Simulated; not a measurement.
# TbBr2Ag2, a composed functional: a self-consistent calculation at fixed positions

Program: an electronic-structure code (development build), plane waves with its own PAW datasets. The cell is a known structure type with other elements put in, then strained and with its atoms displaced. It was generated, and needn't be a real material.

## Input

Lengths are in Å, energies in eV and positions fractional. Keys for the starting density, mixing and convergence are left out.

```yaml
crystal:
  lattice:
    - [-0.042516, 4.740525, -0.084055]
    - [4.64467, -0.042516, 0.046471]
    - [2.240751, 2.45812, -5.858574]
  atoms:
    - { symbol: Tb, position: [0.988422, 0.980226, 0.041293] }
    - { symbol: Br, position: [0.399394, 0.397627, 0.218519] }
    - { symbol: Br, position: [0.647951, 0.587397, 0.775949] }
    - { symbol: Ag, position: [0.706132, 0.263551, 0.521962] }
    - { symbol: Ag, position: [0.250831, 0.745747, 0.511127] }
kpoints:
  mp_grid: { grid: [4, 4, 3], shift: [0.5, 0.5, 0.0] }
magnetization:
  spin_polarized: false
scf:
  occupations: { method: gaussian, width: 0.0295 }
  lower_state_search: "off"
hamiltonian:
  pseudopotentials: { kind: paw }
  xc: { exchange: slater, correlation: lda }
basis:
  ecutwfc: 420
```

## Result

- Free energy: -30032.1008 eV per cell, -6006.4202 eV per atom (its zero depends on the PAW datasets)
- Energy extrapolated to zero smearing: -30032.0653 eV per cell
- Valence electrons: 71
- k-points at the start of the run: 24
- Spin: not polarised

Electrons near each atom are the smooth valence density's integral over a sphere (radii in Å: Tb 1.40, Br 1.40, Ag 1.40). The spheres may overlap, only waves up to 11 Å⁻¹ are summed, and the values aren't ionic charges.

| Atom | Electrons |
|---|---|
| Tb 1 | 16.77 |
| Br 2 | 6.10 |
| Br 3 | 6.15 |
| Ag 4 | 17.98 |
| Ag 5 | 17.96 |

Long-wave Fourier components of the smooth valence density, as its integral over the cell times exp(-iG·r), in electrons:

| h k l | d, Å | Re | Im |
|---|---|---|---|
| 0 0 1 | 5.836 | -16.1 | -0.63 |
| 1 0 1 | 4.446 | 10.2 | -1.61 |
| 0 1 0 | 4.344 | 5.13 | 1.49 |
| 1 0 0 | 4.335 | 3.74 | 1.42 |
| 0 1 1 | 4.285 | 10.7 | -2.71 |
| 1 -1 0 | 3.346 | -7.15 | -6.30 |
| 1 1 1 | 3.287 | -7.78 | -1.38 |
| 1 0 2 | 3.062 | 11.3 | -5.28 |
| 0 1 -1 | 3.012 | 13.7 | 4.51 |
| 1 0 -1 | 2.955 | 18.2 | 4.31 |
| 1 -1 1 | 2.954 | 37.6 | -2.42 |
| 0 1 2 | 2.954 | 10.8 | -3.48 |
| 0 0 2 | 2.918 | 29.1 | -11.0 |
| 1 1 2 | 2.878 | 36.0 | -6.14 |

This state isn't known to be the ground state.
